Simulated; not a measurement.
# Ba3Sb4Li4, PBE with spin-orbit coupling: a self-consistent calculation at fixed positions

Program: an electronic-structure code (development build), plane waves with its own PAW datasets. The cell is a known structure type with other elements put in, at an estimated volume. It was generated, and needn't be a real material.

## Input

Lengths are in Å, energies in eV and positions fractional. Keys for the starting density, mixing and convergence are left out.

```yaml
crystal:
  lattice:
    - [0.0, 5.025351, 0.0]
    - [0.0, 0.0, 7.723388]
    - [8.155898, 2.512676, -3.861694]
  atoms:
    - { symbol: Ba, position: [0.5, 0.0, 0.0] }
    - { symbol: Sb, position: [0.0, 0.312, 0.0] }
    - { symbol: Sb, position: [0.0, 0.688, 0.0] }
    - { symbol: Sb, position: [0.288, 0.212, 0.424] }
    - { symbol: Sb, position: [0.712, 0.788, 0.576] }
    - { symbol: Ba, position: [0.369, 0.631, 0.262] }
    - { symbol: Ba, position: [0.631, 0.369, 0.738] }
    - { symbol: Li, position: [0.82, 0.37, 0.36] }
    - { symbol: Li, position: [0.18, 0.01, 0.64] }
    - { symbol: Li, position: [0.82, 0.99, 0.36] }
    - { symbol: Li, position: [0.18, 0.63, 0.64] }
kpoints:
  mp_grid: { grid: [4, 3, 3], shift: [0.0, 0.0, 0.5] }
magnetization:
  noncollinear: true
  spin_orbit: true
scf:
  occupations: { method: methfessel_paxton, width: 0.0234 }
hamiltonian:
  pseudopotentials: { kind: paw_fr }
  xc: pbe
basis:
  ecutwfc: 420
```

## Result

- Free energy: -44639.1543 eV per cell, -4058.1049 eV per atom (its zero depends on the PAW datasets)
- Energy extrapolated to zero smearing: -44639.1544 eV per cell
- Valence electrons: 102
- k-points at the start of the run: 36 (the crystal's symmetry wasn't imposed)
- Spin: spinor wavefunctions, with every site's spin moment under 0.01 μB

Electrons near each atom are the smooth valence density's integral over a sphere (radii in Å: Ba 1.40, Sb 1.40, Li 1.40). The spheres may overlap, only waves up to 11 Å⁻¹ are summed, and the values aren't ionic charges.

| Atom | Electrons |
|---|---|
| Ba 1 | 7.37 |
| Sb 2 | 13.17 |
| Sb 3 | 13.17 |
| Sb 4 | 13.17 |
| Sb 5 | 13.17 |
| Ba 6 | 7.37 |
| Ba 7 | 7.37 |
| Li 8 | 2.57 |
| Li 9 | 2.57 |
| Li 10 | 2.57 |
| Li 11 | 2.57 |

Long-wave Fourier components of the smooth valence density, as its integral over the cell times exp(-iG·r), in electrons:

| h k l | d, Å | Re | Im |
|---|---|---|---|
| 0 0 1 | 8.156 | 3.16 | 0.00 |
| 0 1 0 | 6.981 | -5.04 | 0.00 |
| 0 1 -1 | 6.981 | -5.04 | 0.00 |
| 1 0 1 | 4.803 | 7.47 | 0.00 |
| 1 0 0 | 4.803 | 7.47 | 0.00 |
| 0 1 1 | 4.446 | -12.4 | 0.00 |
| 0 1 -2 | 4.446 | -12.4 | 0.00 |
| 1 1 0 | 4.212 | -22.6 | 0.00 |
| 1 -1 1 | 4.212 | -22.6 | 0.00 |
| 0 0 2 | 4.078 | 28.0 | 0.00 |
| 0 2 -1 | 3.862 | 14.9 | 0.00 |
| 1 1 1 | 3.743 | 3.32 | 0.00 |
| 1 -1 2 | 3.743 | 3.32 | 0.00 |
| 1 1 -1 | 3.743 | 3.32 | 0.00 |

This state isn't known to be the ground state.
